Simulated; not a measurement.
# Na2Ga2Te4, a composed functional: a self-consistent calculation at fixed positions

Program: an electronic-structure code (development build), plane waves with its own PAW datasets. The cell is a known structure type with other elements put in, at an estimated volume. It was generated, and needn't be a real material.

## Input

Lengths are in Å, energies in eV and positions fractional. Keys for the starting density, mixing and convergence are left out.

```yaml
crystal:
  lattice:
    - [-4.111077, 4.111077, 3.587939]
    - [4.111077, -4.111077, 3.587939]
    - [4.111077, 4.111077, -3.587939]
  atoms:
    - { symbol: Na, position: [0.25, 0.25, 0.0] }
    - { symbol: Na, position: [0.75, 0.75, 0.0] }
    - { symbol: Ga, position: [0.75, 0.25, 0.5] }
    - { symbol: Ga, position: [0.25, 0.75, 0.5] }
    - { symbol: Te, position: [0.68, 0.18, 0.86] }
    - { symbol: Te, position: [0.18, 0.32, 0.5] }
    - { symbol: Te, position: [0.32, 0.82, 0.14] }
    - { symbol: Te, position: [0.82, 0.68, 0.5] }
kpoints:
  mp_grid: { grid: [2, 2, 2], shift: [0, 0, 0] }
magnetization:
  spin_polarized: false
scf:
  occupations: { method: fermi_dirac }
hamiltonian:
  pseudopotentials: { kind: paw }
  xc:
    exchange: pbe
    correlation: pbe
    exx: { coeff: 0.414, omega: 0.237 }
basis:
  ecutwfc: 420
```

## Result

The hybrid ran on the mesh above. Its free energy and density were then corrected to a 4×4×3 mesh, by adding the change that a PBE run showed between the two meshes.

- Free energy: -38495.5334 eV per cell, -4811.9417 eV per atom (its zero depends on the PAW datasets)
- Valence electrons: 108
- k-points at the start of the run: 4
- Spin: not polarised

Electrons near each atom are the smooth valence density's integral over a sphere (radii in Å: Na 1.40, Ga 1.40, Te 1.40). The spheres may overlap, only waves up to 11 Å⁻¹ are summed, and the values aren't ionic charges.

| Atom | Electrons |
|---|---|
| Na 1 | 8.14 |
| Na 2 | 8.14 |
| Ga 3 | 11.74 |
| Ga 4 | 11.74 |
| Te 5 | 14.11 |
| Te 6 | 14.11 |
| Te 7 | 14.11 |
| Te 8 | 14.11 |

Long-wave Fourier components of the smooth valence density, as its integral over the cell times exp(-iG·r), in electrons:

| h k l | d, Å | Re | Im |
|---|---|---|---|
| 0 0 1 | 5.814 | -16.8 | 0.00 |
| 1 -1 0 | 5.814 | -16.8 | 0.00 |
| 1 -1 1 | 4.111 | 5.48 | 0.00 |
| 1 -1 -1 | 4.111 | 5.48 | 0.00 |
| 1 1 -1 | 3.588 | 9.90 | 0.00 |
| 0 1 1 | 3.272 | 28.2 | 0.00 |
| 0 1 -2 | 3.272 | -28.2 | 0.00 |
| 1 0 1 | 3.272 | -28.2 | 0.00 |
| 1 0 -2 | 3.272 | 28.2 | 0.00 |
| 1 -2 0 | 3.272 | -28.2 | 0.00 |
| 1 -2 1 | 3.272 | 28.2 | 0.00 |
| 2 -1 0 | 3.272 | 28.2 | 0.00 |
| 2 -1 -1 | 3.272 | -28.2 | 0.00 |
| 0 2 -1 | 3.053 | -2.04 | 0.00 |

This state isn't known to be the ground state.
